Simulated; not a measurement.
# Te2SePr2, PBE: a self-consistent calculation at fixed positions

Program: an electronic-structure code (development build), plane waves with its own PAW datasets. The cell is a known structure type with other elements put in, then strained and with its atoms displaced. It was generated, and needn't be a real material.

## Input

Lengths are in Å, energies in eV and positions fractional. Keys for the starting density, mixing and convergence are left out.

```yaml
crystal:
  lattice:
    - [4.61744, -0.005239, 0.043417]
    - [-2.313257, 4.009294, -0.045987]
    - [0.076146, -0.049166, 8.058301]
  atoms:
    - { symbol: Te, position: [0.32334, 0.666767, 0.616421] }
    - { symbol: Te, position: [0.673245, 0.33396, 0.378281] }
    - { symbol: Se, position: [0.993675, 0.0009, 0.004217] }
    - { symbol: Pr, position: [0.333393, 0.673774, 0.289676] }
    - { symbol: Pr, position: [0.665581, 0.335914, 0.714175] }
kpoints:
  mp_grid: { grid: [5, 5, 3], shift: [0.5, 0.0, 0.5] }
magnetization:
  spin_polarized: false
scf:
  occupations: { method: fermi_dirac }
  lower_state_search: "off"
hamiltonian:
  pseudopotentials: { kind: paw }
  xc: pbe
basis:
  ecutwfc: 420
```

## Result

- Free energy: -33299.7895 eV per cell, -6659.9579 eV per atom (its zero depends on the PAW datasets)
- Energy extrapolated to zero smearing: -33299.3535 eV per cell
- Valence electrons: 74
- k-points at the start of the run: 38
- Spin: not polarised

Electrons near each atom are the smooth valence density's integral over a sphere (radii in Å: Te 1.40, Se 1.40, Pr 1.40). The spheres may overlap, only waves up to 11 Å⁻¹ are summed, and the values aren't ionic charges.

| Atom | Electrons |
|---|---|
| Te 1 | 14.60 |
| Te 2 | 14.59 |
| Se 3 | 14.84 |
| Pr 4 | 10.73 |
| Pr 5 | 10.68 |

Long-wave Fourier components of the smooth valence density, as its integral over the cell times exp(-iG·r), in electrons:

| h k l | d, Å | Re | Im |
|---|---|---|---|
| 0 0 1 | 8.057 | -11.7 | -0.70 |
| 0 0 2 | 4.028 | 0.73 | -0.28 |
| 0 1 0 | 4.006 | -6.50 | 0.20 |
| 1 -1 0 | 4.004 | -7.85 | 0.16 |
| 1 0 0 | 3.997 | -5.64 | 0.36 |
| 1 -1 1 | 3.618 | 21.9 | 0.42 |
| 0 1 -1 | 3.605 | 22.8 | 0.05 |
| 1 0 1 | 3.595 | 22.5 | 0.82 |
| 0 1 1 | 3.570 | 20.7 | -1.03 |
| 1 0 -1 | 3.566 | 19.5 | 1.03 |
| 1 -1 -1 | 3.554 | 23.1 | 0.33 |
| 1 -1 2 | 2.872 | 25.4 | 0.59 |
| 0 1 -2 | 2.858 | 3.12 | 1.02 |
| 1 0 2 | 2.852 | 2.82 | -1.06 |

This state isn't known to be the ground state.
